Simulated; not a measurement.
# Zn6Ca3Sb6, r2SCAN: a self-consistent calculation at fixed positions

Program: an electronic-structure code (development build), plane waves with its own PAW datasets. The cell is a slab in vacuum. It was generated, and needn't be a real material.

## Input

Lengths are in Å, energies in eV and positions fractional. Keys for the starting density, mixing and convergence are left out.

```yaml
crystal:
  lattice:
    - [4.294773, 0.0, 0.0]
    - [-2.154051, 3.720192, 0.0]
    - [0.0, 0.0, 37.03076041]
  atoms:
    - { symbol: Zn, position: [0.298876, 0.664906, 0.2295389] }
    - { symbol: Zn, position: [0.402757, 0.756305, 0.42628378] }
    - { symbol: Zn, position: [0.364808, 0.710857, 0.62379591] }
    - { symbol: Zn, position: [0.673774, 0.420495, 0.37734301] }
    - { symbol: Zn, position: [0.77025, 0.436998, 0.56547023] }
    - { symbol: Zn, position: [0.670965, 0.358084, 0.7704611] }
    - { symbol: Ca, position: [0.044498, 0.061625, 0.30219038] }
    - { symbol: Ca, position: [0.010263, 0.081844, 0.50061253] }
    - { symbol: Ca, position: [0.978151, 0.057173, 0.69525424] }
    - { symbol: Sb, position: [0.263421, 0.638546, 0.35608002] }
    - { symbol: Sb, position: [0.322043, 0.71175, 0.55169954] }
    - { symbol: Sb, position: [0.319035, 0.739561, 0.74865178] }
    - { symbol: Sb, position: [0.694432, 0.337743, 0.24963665] }
    - { symbol: Sb, position: [0.620175, 0.32951, 0.44170543] }
    - { symbol: Sb, position: [0.692346, 0.395785, 0.64580542] }
kpoints:
  mp_grid: { grid: [5, 5, 1], shift: [0.5, 0.0, 0.0] }
magnetization:
  spin_polarized: false
scf:
  occupations: { method: fermi_dirac }
  lower_state_search: "off"
hamiltonian:
  pseudopotentials: { kind: paw }
  xc: r2scan
efield:
  axis: 3
  dipole_correction: true
  amplitude: -0.273
basis:
  ecutwfc: 500
```

## Result

- Free energy: -64417.1581 eV per cell, -4294.4772 eV per atom (its zero depends on the PAW datasets)
- Energy extrapolated to zero smearing: -64417.1444 eV per cell
- Valence electrons: 192
- k-points at the start of the run: 13
- Spin: not polarised

Electrons near each atom are the smooth valence density's integral over a sphere (radii in Å: Zn 1.40, Ca 1.40, Sb 1.40). The spheres may overlap, only waves up to 11 Å⁻¹ are summed, and the values aren't ionic charges.

| Atom | Electrons |
|---|---|
| Zn 1 | 11.27 |
| Zn 2 | 11.61 |
| Zn 3 | 11.35 |
| Zn 4 | 11.64 |
| Zn 5 | 11.62 |
| Zn 6 | 11.23 |
| Ca 7 | 8.44 |
| Ca 8 | 8.42 |
| Ca 9 | 8.45 |
| Sb 10 | 13.46 |
| Sb 11 | 13.60 |
| Sb 12 | 13.33 |
| Sb 13 | 13.36 |
| Sb 14 | 13.56 |
| Sb 15 | 13.39 |

Long-wave Fourier components of the smooth valence density, as its integral over the cell times exp(-iG·r), in electrons:

| h k l | d, Å | Re | Im |
|---|---|---|---|
| 0 0 1 | 37.031 | -98.7 | -0.95 |
| 0 0 2 | 18.515 | -26.9 | 1.22 |
| 0 0 3 | 12.344 | 19.9 | -1.58 |
| 0 0 4 | 9.258 | 15.0 | 1.52 |
| 0 0 5 | 7.406 | 24.8 | 1.10 |
| 0 0 6 | 6.172 | -40.9 | -5.67 |
| 0 0 7 | 5.290 | -12.0 | 8.63 |
| 0 0 8 | 4.629 | 20.9 | -8.72 |
| 0 0 9 | 4.114 | 36.1 | 7.41 |
| 1 -1 0 | 3.723 | -44.4 | -6.59 |
| 0 1 0 | 3.720 | -40.2 | 7.19 |
| 1 0 0 | 3.717 | -29.7 | 0.54 |
| 1 -1 1 | 3.704 | 21.3 | 0.36 |
| 1 -1 -1 | 3.704 | 16.2 | 4.16 |

This state isn't known to be the ground state.
